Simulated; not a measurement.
# F11NaZr2Ag, r2SCAN: a self-consistent calculation at fixed positions

Program: an electronic-structure code (development build), plane waves with its own PAW datasets. The cell is a slab in vacuum. It was generated, and needn't be a real material.

## Input

Lengths are in Å, energies in eV and positions fractional. Keys for the starting density, mixing and convergence are left out.

```yaml
crystal:
  lattice:
    - [5.646018, 0.0, 0.0]
    - [-0.913731, -7.576835, 0.0]
    - [0.0, 0.0, 21.60106204]
  atoms:
    - { symbol: F, position: [0.443859, 0.089028, 0.59670665] }
    - { symbol: F, position: [0.045285, 0.457603, 0.54880953] }
    - { symbol: F, position: [0.117063, 0.810866, 0.53847177] }
    - { symbol: F, position: [0.359676, 0.710583, 0.60650083] }
    - { symbol: Na, position: [0.897507, 0.912946, 0.45980328] }
    - { symbol: F, position: [0.424697, 0.418766, 0.44925949] }
    - { symbol: F, position: [0.938805, 0.079804, 0.57672801] }
    - { symbol: F, position: [0.484312, 0.461085, 0.5644452] }
    - { symbol: Zr, position: [0.480766, 0.212938, 0.39349917] }
    - { symbol: Zr, position: [0.321618, 0.597289, 0.51693202] }
    - { symbol: F, position: [0.219708, 0.071831, 0.41993952] }
    - { symbol: F, position: [0.573707, 0.760765, 0.49449007] }
    - { symbol: F, position: [0.132711, 0.644608, 0.4467364] }
    - { symbol: F, position: [0.669453, 0.205167, 0.4601591] }
    - { symbol: Ag, position: [0.754752, 0.248693, 0.56973819] }
kpoints:
  mp_grid: { grid: [3, 3, 1], shift: [0.0, 0.5, 0.0] }
magnetization:
  spin_polarized: false
scf:
  occupations: { method: cold, width: 0.094 }
  lower_state_search: "off"
hamiltonian:
  pseudopotentials: { kind: paw }
  xc: r2scan
efield:
  axis: 3
  dipole_correction: true
basis:
  ecutwfc: 500
```

## Result

- Free energy: -26391.3248 eV per cell, -1759.4217 eV per atom (its zero depends on the PAW datasets)
- Energy extrapolated to zero smearing: -26391.3168 eV per cell
- Valence electrons: 129
- k-points at the start of the run: 5
- Spin: not polarised

Electrons near each atom are the smooth valence density's integral over a sphere (radii in Å: F 0.96, Na 1.40, Zr 1.40, Ag 1.40). The spheres may overlap, only waves up to 11 Å⁻¹ are summed, and the values aren't ionic charges.

| Atom | Electrons |
|---|---|
| F 1 | 6.54 |
| F 2 | 6.79 |
| F 3 | 6.67 |
| F 4 | 6.60 |
| Na 5 | 8.30 |
| F 6 | 6.79 |
| F 7 | 6.72 |
| F 8 | 6.84 |
| Zr 9 | 10.73 |
| Zr 10 | 11.39 |
| F 11 | 6.80 |
| F 12 | 6.84 |
| F 13 | 6.80 |
| F 14 | 6.81 |
| Ag 15 | 18.27 |

Long-wave Fourier components of the smooth valence density, as the integral over the cell of the density times exp(-iG·r), in electrons:

| h k l | d, Å | Re | Im |
|---|---|---|---|
| 0 0 1 | 21.601 | -117 | 8.29 |
| 0 0 2 | 10.800 | 84.5 | -14.9 |
| 0 1 0 | 7.577 | -0.97 | -14.7 |
| 0 0 3 | 7.200 | -43.3 | 17.7 |
| 0 1 1 | 7.150 | 1.28 | 7.89 |
| 0 1 -1 | 7.150 | 3.75 | 14.0 |
| 0 1 2 | 6.203 | -6.30 | 4.28 |
| 0 1 -2 | 6.203 | -6.33 | -6.69 |
| 1 0 0 | 5.605 | -14.9 | -5.87 |
| 1 0 1 | 5.426 | 7.35 | 6.31 |
| 1 0 -1 | 5.426 | 16.0 | 3.13 |
| 0 0 4 | 5.400 | 4.87 | -15.5 |
| 0 1 3 | 5.219 | 14.4 | -17.9 |
| 0 1 -3 | 5.219 | 6.43 | -3.65 |

This state isn't known to be the ground state.
